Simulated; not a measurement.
# Bi4FeS7, PBE: a self-consistent calculation at fixed positions

Program: an electronic-structure code (development build), plane waves with its own PAW datasets. The cell is strained, with displaced atoms. It was generated, and needn't be a real material.

## Input

Lengths are in Å, energies in eV and positions fractional. Keys for the starting density, mixing and convergence are left out.

```yaml
crystal:
  lattice:
    - [0.042779, 4.096851, 0.004083]
    - [6.471237, -1.979632, -0.067609]
    - [3.104911, 0.019869, -11.582058]
  atoms:
    - { symbol: Bi, position: [0.129027, 0.247186, 0.077903] }
    - { symbol: Bi, position: [0.8777, 0.756842, 0.912717] }
    - { symbol: Bi, position: [0.305247, 0.63615, 0.345669] }
    - { symbol: Bi, position: [0.686066, 0.362911, 0.668342] }
    - { symbol: Fe, position: [0.998539, 0.012917, 0.492346] }
    - { symbol: S, position: [0.980669, 0.947812, 0.298254] }
    - { symbol: S, position: [0.042722, 0.059493, 0.696994] }
    - { symbol: S, position: [0.245303, 0.501316, 0.855594] }
    - { symbol: S, position: [0.709091, 0.458395, 0.140283] }
    - { symbol: S, position: [0.343685, 0.707994, 0.534625] }
    - { symbol: S, position: [0.614044, 0.299596, 0.451993] }
    - { symbol: S, position: [0.521997, 0.000792, 0.996975] }
kpoints:
  mp_grid: { grid: [5, 3, 2], shift: [0.5, 0.5, 0.5] }
magnetization:
  spin_polarized: false
scf:
  occupations: { method: fermi_dirac }
  lower_state_search: "off"
hamiltonian:
  pseudopotentials: { kind: paw }
  xc: pbe
basis:
  ecutwfc: 420
```

## Result

- Free energy: -60382.7286 eV per cell, -5031.8941 eV per atom (its zero depends on the PAW datasets)
- Energy extrapolated to zero smearing: -60382.6160 eV per cell
- Valence electrons: 118
- k-points at the start of the run: 15
- Spin: not polarised

Electrons near each atom are the smooth valence density's integral over a sphere (radii in Å: Bi 1.40, Fe 1.40, S 1.32). The spheres may overlap, only waves up to 11 Å⁻¹ are summed, and the values aren't ionic charges.

| Atom | Electrons |
|---|---|
| Bi 1 | 12.67 |
| Bi 2 | 12.59 |
| Bi 3 | 12.68 |
| Bi 4 | 12.55 |
| Fe 5 | 15.09 |
| S 6 | 5.23 |
| S 7 | 5.22 |
| S 8 | 5.23 |
| S 9 | 5.25 |
| S 10 | 5.27 |
| S 11 | 5.17 |
| S 12 | 5.20 |

Long-wave Fourier components of the smooth valence density, as its integral over the cell times exp(-iG·r), in electrons:

| h k l | d, Å | Re | Im |
|---|---|---|---|
| 0 0 1 | 11.550 | -7.58 | 0.29 |
| 0 1 0 | 6.253 | 0.76 | -2.67 |
| 0 1 1 | 6.246 | -3.21 | -1.68 |
| 0 0 2 | 5.775 | 19.4 | 3.67 |
| 0 1 -1 | 4.968 | -9.67 | 0.26 |
| 0 1 2 | 4.958 | -15.3 | 0.38 |
| 1 0 0 | 3.917 | 17.3 | -1.16 |
| 1 -1 0 | 3.869 | 17.5 | 0.34 |
| 0 0 3 | 3.850 | 4.66 | -4.77 |
| 1 0 1 | 3.805 | -12.8 | 1.88 |
| 0 1 -2 | 3.768 | 44.7 | -0.92 |
| 1 -1 -1 | 3.767 | -10.7 | -0.16 |
| 0 1 3 | 3.760 | -32.3 | 0.07 |
| 1 0 -1 | 3.620 | 14.0 | 1.27 |

This state isn't known to be the ground state.
